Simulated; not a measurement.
# Ba2PdO3, r2SCAN0: a self-consistent calculation at fixed positions

Program: an electronic-structure code (development build), plane waves with its own PAW datasets. The cell is strained, with displaced atoms. It was generated, and needn't be a real material.

## Input

Lengths are in Å, energies in eV and positions fractional. Keys for the starting density, mixing and convergence are left out.

```yaml
crystal:
  lattice:
    - [0.058962, -0.048404, 3.999683]
    - [-0.007091, -4.055656, 0.05148]
    - [6.52413, 2.063618, -1.923103]
  atoms:
    - { symbol: Ba, position: [0.350613, 0.358476, 0.711019] }
    - { symbol: Ba, position: [0.596009, 0.634869, 0.293317] }
    - { symbol: Pd, position: [0.989174, 0.012041, 0.970948], spin: 1.0 }
    - { symbol: O, position: [0.98829, 0.50233, 0.028016] }
    - { symbol: O, position: [0.157737, 0.159806, 0.301736] }
    - { symbol: O, position: [0.864687, 0.847393, 0.670112] }
kpoints:
  mp_grid: { grid: [3, 3, 2], shift: [0, 0, 0] }
magnetization:
  spin_polarized: true
scf:
  occupations: { method: fermi_dirac, width: 0.0543 }
hamiltonian:
  pseudopotentials: { kind: paw }
  xc: r2scan0
basis:
  ecutwfc: 500
```

## Result

The hybrid ran on the mesh above. Its free energy and density were then corrected to a 5×5×3 mesh, by adding the change that an r2SCAN run showed between the two meshes.

- Free energy: -20623.0609 eV per cell, -3437.1768 eV per atom (its zero depends on the PAW datasets)
- Valence electrons: 56
- k-points at the start of the run: 10
- Spin: collinear, with every site's spin moment under 0.01 μB

Electrons near each atom are the smooth valence density's integral over a sphere (radii in Å: Ba 1.40, Pd 1.40, O 0.95). The spheres may overlap, only waves up to 11 Å⁻¹ are summed, and the values aren't ionic charges.

| Atom | Electrons |
|---|---|
| Ba 1 | 7.38 |
| Ba 2 | 7.43 |
| Pd 3 | 17.62 |
| O 4 | 5.72 |
| O 5 | 5.63 |
| O 6 | 5.70 |

Long-wave Fourier components of the smooth valence density, as its integral over the cell times exp(-iG·r), in electrons:

| h k l | d, Å | Re | Im |
|---|---|---|---|
| 0 0 1 | 6.548 | 13.0 | 1.46 |
| 0 1 -1 | 3.878 | 7.84 | -5.17 |
| 0 1 0 | 3.869 | 7.68 | -1.19 |
| 1 0 0 | 3.856 | 17.9 | -0.34 |
| 1 0 -1 | 3.791 | 18.5 | -1.94 |
| 0 0 2 | 3.274 | 2.54 | 1.91 |
| 1 0 1 | 2.994 | 12.5 | 3.14 |
| 0 1 -2 | 2.977 | 3.66 | -4.37 |
| 0 1 1 | 2.965 | 4.14 | 1.57 |
| 1 0 -2 | 2.904 | 12.2 | 1.91 |
| 1 1 -1 | 2.883 | 21.6 | -3.51 |
| 1 -1 0 | 2.812 | 21.2 | 1.62 |
| 1 1 0 | 2.657 | 3.13 | -0.13 |
| 1 1 -2 | 2.620 | -0.25 | -4.82 |

This state isn't known to be the ground state.
